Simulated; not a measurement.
# Zn12As, a composed functional: a self-consistent calculation at fixed positions

Program: an electronic-structure code (development build), plane waves with its own PAW datasets. The cell is a known structure type with other elements put in, at an estimated volume. It was generated, and needn't be a real material.

## Input

Lengths are in Å, energies in eV and positions fractional. Keys for the starting density, mixing and convergence are left out.

```yaml
crystal:
  lattice:
    - [0.0, 0.0, 5.19035]
    - [4.45017, -4.45017, 2.595175]
    - [4.45017, 4.45017, -2.595175]
  atoms:
    - { symbol: Zn, position: [0.5, 0.0, 0.5] }
    - { symbol: Zn, position: [0.5, 0.5, 0.0] }
    - { symbol: Zn, position: [0.0, 0.0, 0.5] }
    - { symbol: Zn, position: [0.0, 0.5, 0.0] }
    - { symbol: As, position: [0.0, 0.0, 0.0] }
    - { symbol: Zn, position: [0.0, 0.361, 0.361] }
    - { symbol: Zn, position: [0.361, 0.639, 0.361] }
    - { symbol: Zn, position: [0.0, 0.639, 0.639] }
    - { symbol: Zn, position: [0.639, 0.361, 0.639] }
    - { symbol: Zn, position: [0.5, 0.777, 0.777] }
    - { symbol: Zn, position: [0.277, 0.223, 0.777] }
    - { symbol: Zn, position: [0.5, 0.223, 0.223] }
    - { symbol: Zn, position: [0.723, 0.777, 0.223] }
kpoints:
  mp_grid: { grid: [4, 3, 3], shift: [0.5, 0.5, 0.5] }
magnetization:
  spin_polarized: false
scf:
  occupations: { method: fermi_dirac }
  lower_state_search: "off"
hamiltonian:
  pseudopotentials: { kind: paw }
  xc: { exchange: r2scan, correlation: pbe }
basis:
  ecutwfc: 500
```

## Result

- Free energy: -44762.6482 eV per cell, -3443.2806 eV per atom (its zero depends on the PAW datasets)
- Energy extrapolated to zero smearing: -44762.5715 eV per cell
- Valence electrons: 159
- k-points at the start of the run: 12
- Spin: not polarised

Electrons near each atom are the smooth valence density's integral over a sphere (radii in Å: Zn 1.40, As 1.40). The spheres may overlap, only waves up to 11 Å⁻¹ are summed, and the values aren't ionic charges.

| Atom | Electrons |
|---|---|
| Zn 1 | 11.42 |
| Zn 2 | 11.42 |
| Zn 3 | 11.42 |
| Zn 4 | 11.42 |
| As 5 | 13.57 |
| Zn 6 | 11.24 |
| Zn 7 | 11.23 |
| Zn 8 | 11.24 |
| Zn 9 | 11.23 |
| Zn 10 | 11.30 |
| Zn 11 | 11.30 |
| Zn 12 | 11.30 |
| Zn 13 | 11.30 |

Long-wave Fourier components of the smooth valence density, as its integral over the cell times exp(-iG·r), in electrons:

| h k l | d, Å | Re | Im |
|---|---|---|---|
| 0 0 1 | 6.293 | -7.19 | 0.00 |
| 0 1 0 | 6.293 | -7.19 | 0.00 |
| 1 0 0 | 4.484 | -3.98 | 0.00 |
| 1 0 -1 | 4.484 | -4.00 | 0.00 |
| 1 1 0 | 4.484 | -4.00 | 0.00 |
| 1 1 -1 | 4.484 | -3.99 | 0.00 |
| 0 1 1 | 4.450 | -10.1 | 0.00 |
| 0 1 -1 | 4.450 | -10.1 | 0.00 |
| 1 0 1 | 3.159 | 9.60 | 0.00 |
| 1 0 -2 | 3.159 | 9.63 | 0.00 |
| 1 1 1 | 3.159 | 9.61 | 0.00 |
| 1 1 -2 | 3.159 | 9.63 | 0.00 |
| 1 2 0 | 3.159 | 9.63 | 0.00 |
| 1 2 -1 | 3.159 | 9.63 | 0.00 |

This state isn't known to be the ground state.
